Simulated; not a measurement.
# Ca2Ba2Ge2, PBE: a self-consistent calculation at fixed positions

Program: an electronic-structure code (development build), plane waves with its own PAW datasets. The cell is a known structure type with other elements put in, at an estimated volume. It was generated, and needn't be a real material.

## Input

Lengths are in Å, energies in eV and positions fractional. Keys for the starting density, mixing and convergence are left out.

```yaml
crystal:
  lattice:
    - [4.811227, 0.0, 0.0]
    - [0.0, 4.811227, 0.0]
    - [0.0, 0.0, 8.46776]
  atoms:
    - { symbol: Ca, position: [0.0, 0.0, 0.0] }
    - { symbol: Ca, position: [0.5, 0.5, 0.0] }
    - { symbol: Ba, position: [0.5, 0.0, 0.668] }
    - { symbol: Ba, position: [0.0, 0.5, 0.332] }
    - { symbol: Ge, position: [0.5, 0.0, 0.1905] }
    - { symbol: Ge, position: [0.0, 0.5, 0.8095] }
kpoints:
  mp_grid: { grid: [4, 4, 2], shift: [0.5, 0.5, 0.0] }
magnetization:
  spin_polarized: false
scf:
  occupations: { method: methfessel_paxton, width: 0.1175 }
  lower_state_search: "off"
hamiltonian:
  pseudopotentials: { kind: paw }
  xc: pbe
basis:
  ecutwfc: 420
```

## Result

- Free energy: -24125.6019 eV per cell, -4020.9337 eV per atom (its zero depends on the PAW datasets)
- Energy extrapolated to zero smearing: -24125.6023 eV per cell
- Valence electrons: 68
- k-points at the start of the run: 6
- Spin: not polarised

Electrons near each atom are the smooth valence density's integral over a sphere (radii in Å: Ca 1.40, Ba 1.40, Ge 1.40). The spheres may overlap, only waves up to 11 Å⁻¹ are summed, and the values aren't ionic charges.

| Atom | Electrons |
|---|---|
| Ca 1 | 8.58 |
| Ca 2 | 8.58 |
| Ba 3 | 7.37 |
| Ba 4 | 7.37 |
| Ge 5 | 12.96 |
| Ge 6 | 12.96 |

Long-wave Fourier components of the smooth valence density, as the integral over the cell of the density times exp(-iG·r), in electrons:

| h k l | d, Å | Re | Im |
|---|---|---|---|
| 0 0 1 | 8.468 | 19.6 | 0.00 |
| 0 0 2 | 4.234 | -8.65 | 0.00 |
| 0 1 1 | 4.183 | 0.00 | -12.0 |
| 0 1 -1 | 4.183 | 0.00 | 12.0 |
| 1 0 1 | 4.183 | 0.00 | 12.0 |
| 1 0 -1 | 4.183 | 0.00 | -12.0 |
| 1 1 0 | 3.402 | -16.8 | 0.00 |
| 1 -1 0 | 3.402 | -16.8 | 0.00 |
| 0 1 2 | 3.178 | 0.00 | -20.2 |
| 0 1 -2 | 3.178 | 0.00 | 20.2 |
| 1 0 2 | 3.178 | 0.00 | 20.2 |
| 1 0 -2 | 3.178 | 0.00 | -20.2 |
| 1 1 1 | 3.157 | 8.15 | 0.00 |
| 1 1 -1 | 3.157 | 8.15 | 0.00 |

This state isn't known to be the ground state.
